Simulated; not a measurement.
# LaRbO2, LDA: a self-consistent calculation at fixed positions

Program: an electronic-structure code (development build), plane waves with its own PAW datasets. The cell matches entry 1534328 of the Crystallography Open Database, at 0.995 times its volume per atom.

## Input

Lengths are in Å, energies in eV and positions fractional. Keys for the starting density, mixing and convergence are left out.

```yaml
crystal:
  lattice:
    - [3.732624, 0.0, 0.0]
    - [-1.866312, 3.232549, 0.0]
    - [0.0, -2.155029, 6.535507]
  atoms:
    - { symbol: La, position: [0.5, 0.0, 0.5] }
    - { symbol: Rb, position: [0.0, 0.0, 0.0] }
    - { symbol: O, position: [0.22, 0.44, 0.66] }
    - { symbol: O, position: [0.78, 0.56, 0.34] }
kpoints:
  mp_grid: { grid: [6, 6, 3], shift: [0.0, 0.0, 0.5] }
magnetization:
  spin_polarized: false
scf:
  occupations: { method: fermi_dirac }
  lower_state_search: "off"
hamiltonian:
  pseudopotentials: { kind: paw }
  xc: lda
basis:
  ecutwfc: 420
```

## Result

- Free energy: -10362.9230 eV per cell, -2590.7308 eV per atom (its zero depends on the PAW datasets)
- Energy extrapolated to zero smearing: -10362.9230 eV per cell
- Valence electrons: 32
- k-points at the start of the run: 34
- Spin: not polarised

Electrons near each atom are the smooth valence density's integral over a sphere (radii in Å: La 1.40, Rb 1.40, O 0.95). The spheres may overlap, only waves up to 11 Å⁻¹ are summed, and the values aren't ionic charges.

| Atom | Electrons |
|---|---|
| La 1 | 8.39 |
| Rb 2 | 7.47 |
| O 3 | 5.62 |
| O 4 | 5.62 |

Long-wave Fourier components of the smooth valence density, as its integral over the cell times exp(-iG·r), in electrons:

| h k l | d, Å | Re | Im |
|---|---|---|---|
| 0 0 1 | 6.535 | -7.56 | 0.00 |
| 0 0 2 | 3.268 | 5.09 | 0.00 |
| 1 0 0 | 3.189 | 1.80 | 0.00 |
| 1 -1 0 | 3.189 | 1.80 | 0.00 |
| 0 1 -1 | 3.189 | 1.80 | 0.00 |
| 0 1 0 | 3.070 | -0.12 | 0.00 |
| 1 0 -1 | 3.070 | -0.12 | 0.00 |
| 1 -1 1 | 3.070 | -0.12 | 0.00 |
| 0 1 -2 | 2.699 | 13.2 | 0.00 |
| 1 0 1 | 2.699 | 13.2 | 0.00 |
| 1 -1 -1 | 2.699 | 13.2 | 0.00 |
| 1 0 -2 | 2.494 | 6.55 | 0.00 |
| 1 -1 2 | 2.494 | 6.55 | 0.00 |
| 0 1 1 | 2.494 | 6.55 | 0.00 |

This state isn't known to be the ground state.
